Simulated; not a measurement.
# Li3GdBi2, PBE: a self-consistent calculation at fixed positions

Program: an electronic-structure code (development build), plane waves with its own PAW datasets. The cell is strained, with displaced atoms. It was generated, and needn't be a real material.

## Input

Lengths are in Å, energies in eV and positions fractional. Keys for the starting density, mixing and convergence are left out.

```yaml
crystal:
  lattice:
    - [4.394882, 0.011977, -0.024601]
    - [-2.187069, 4.006698, -0.022887]
    - [-0.039031, -0.064463, 6.995091]
  atoms:
    - { symbol: Li, position: [0.324117, 0.633747, 0.643675] }
    - { symbol: Li, position: [0.653127, 0.353803, 0.388469] }
    - { symbol: Li, position: [0.021758, 0.008992, 0.511229] }
    - { symbol: Gd, position: [0.029409, 0.02671, 0.978524] }
    - { symbol: Bi, position: [0.323576, 0.637996, 0.258371] }
    - { symbol: Bi, position: [0.642139, 0.330244, 0.766262] }
kpoints:
  mp_grid: { grid: [5, 5, 3], shift: [0.0, 0.5, 0.5] }
magnetization:
  spin_polarized: false
scf:
  occupations: { method: fermi_dirac }
  lower_state_search: "off"
hamiltonian:
  pseudopotentials: { kind: paw }
  xc: pbe
basis:
  ecutwfc: 420
```

## Result

- Free energy: -34735.6002 eV per cell, -5789.2667 eV per atom (its zero depends on the PAW datasets)
- Energy extrapolated to zero smearing: -34735.1640 eV per cell
- Valence electrons: 57
- k-points at the start of the run: 38
- Spin: not polarised

Electrons near each atom are the smooth valence density's integral over a sphere (radii in Å: Li 1.40, Gd 1.40, Bi 1.40). The spheres may overlap, only waves up to 11 Å⁻¹ are summed, and the values aren't ionic charges.

| Atom | Electrons |
|---|---|
| Li 1 | 2.99 |
| Li 2 | 2.97 |
| Li 3 | 2.67 |
| Gd 4 | 15.92 |
| Bi 5 | 13.05 |
| Bi 6 | 13.17 |

Long-wave Fourier components of the smooth valence density, as its integral over the cell times exp(-iG·r), in electrons:

| h k l | d, Å | Re | Im |
|---|---|---|---|
| 0 0 1 | 6.994 | 10.1 | 2.63 |
| 0 1 0 | 4.012 | 0.41 | -3.57 |
| 1 0 0 | 3.863 | 1.54 | -3.96 |
| 1 -1 0 | 3.846 | 5.54 | -0.49 |
| 0 1 -1 | 3.507 | -1.94 | -5.76 |
| 0 0 2 | 3.497 | -4.98 | 5.76 |
| 0 1 1 | 3.454 | 24.1 | 0.20 |
| 1 0 -1 | 3.408 | 22.7 | -0.95 |
| 1 -1 -1 | 3.372 | -3.56 | -2.68 |
| 1 -1 1 | 3.369 | 24.0 | 0.64 |
| 1 0 1 | 3.355 | -1.76 | -0.75 |
| 0 1 -2 | 2.660 | 14.6 | -2.70 |
| 1 0 -2 | 2.616 | 20.4 | -1.24 |
| 0 1 2 | 2.613 | 21.7 | -0.19 |

This state isn't known to be the ground state.
